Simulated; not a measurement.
# Ba2F2Zn2Sb2, a composed functional: a self-consistent calculation at fixed positions

Program: an electronic-structure code (development build), plane waves with its own PAW datasets. The cell is strained, with displaced atoms. It was generated, and needn't be a real material.

## Input

Lengths are in Å, energies in eV and positions fractional. Keys for the starting density, mixing and convergence are left out.

```yaml
crystal:
  lattice:
    - [4.483989, 0.028388, -0.042832]
    - [0.028388, 4.509624, -0.131435]
    - [-0.09437, -0.289587, 10.148753]
  atoms:
    - { symbol: Ba, position: [0.796047, 0.811034, 0.34515] }
    - { symbol: Ba, position: [0.302064, 0.257639, 0.67336] }
    - { symbol: F, position: [0.222047, 0.752624, 0.500168] }
    - { symbol: F, position: [0.750041, 0.260156, 0.508674] }
    - { symbol: Zn, position: [0.192689, 0.800216, 0.014085] }
    - { symbol: Zn, position: [0.778045, 0.263065, 0.997531] }
    - { symbol: Sb, position: [0.154073, 0.216956, 0.157252] }
    - { symbol: Sb, position: [0.755866, 0.737242, 0.831654] }
kpoints:
  mp_grid: { grid: [4, 4, 2], shift: [0.0, 0.5, 0.0] }
magnetization:
  spin_polarized: false
scf:
  occupations: { method: fermi_dirac }
  lower_state_search: "off"
hamiltonian:
  pseudopotentials: { kind: paw }
  xc: { exchange: { rpbe: 0.27, slater: 0.73 }, correlation: pbe }
basis:
  ecutwfc: 420
```

## Result

- Free energy: -32310.1573 eV per cell, -4038.7697 eV per atom (its zero depends on the PAW datasets)
- Energy extrapolated to zero smearing: -32310.1568 eV per cell
- Valence electrons: 88
- k-points at the start of the run: 16
- Spin: not polarised

Electrons near each atom are the smooth valence density's integral over a sphere (radii in Å: Ba 1.40, F 0.96, Zn 1.40, Sb 1.40). The spheres may overlap, only waves up to 11 Å⁻¹ are summed, and the values aren't ionic charges.

| Atom | Electrons |
|---|---|
| Ba 1 | 7.36 |
| Ba 2 | 7.32 |
| F 3 | 6.64 |
| F 4 | 6.64 |
| Zn 5 | 11.31 |
| Zn 6 | 11.30 |
| Sb 7 | 13.40 |
| Sb 8 | 13.17 |

Long-wave Fourier components of the smooth valence density, as its integral over the cell times exp(-iG·r), in electrons:

| h k l | d, Å | Re | Im |
|---|---|---|---|
| 0 0 1 | 10.135 | 14.9 | 0.60 |
| 0 0 2 | 5.067 | 16.3 | -2.31 |
| 0 1 0 | 4.504 | 5.35 | -0.66 |
| 1 0 0 | 4.483 | 13.2 | 2.70 |
| 0 1 -1 | 4.206 | 10.9 | 3.57 |
| 1 0 -1 | 4.128 | 17.5 | 8.30 |
| 1 0 1 | 4.072 | -2.30 | -7.67 |
| 0 1 1 | 4.031 | -6.25 | -6.19 |
| 0 1 -2 | 3.467 | 24.4 | 0.60 |
| 1 0 -2 | 3.389 | 27.5 | 2.64 |
| 0 0 3 | 3.378 | -5.33 | -4.45 |
| 1 0 2 | 3.328 | -19.8 | -3.58 |
| 0 1 2 | 3.274 | -21.3 | -2.22 |
| 1 1 0 | 3.196 | 6.09 | -4.74 |

This state isn't known to be the ground state.
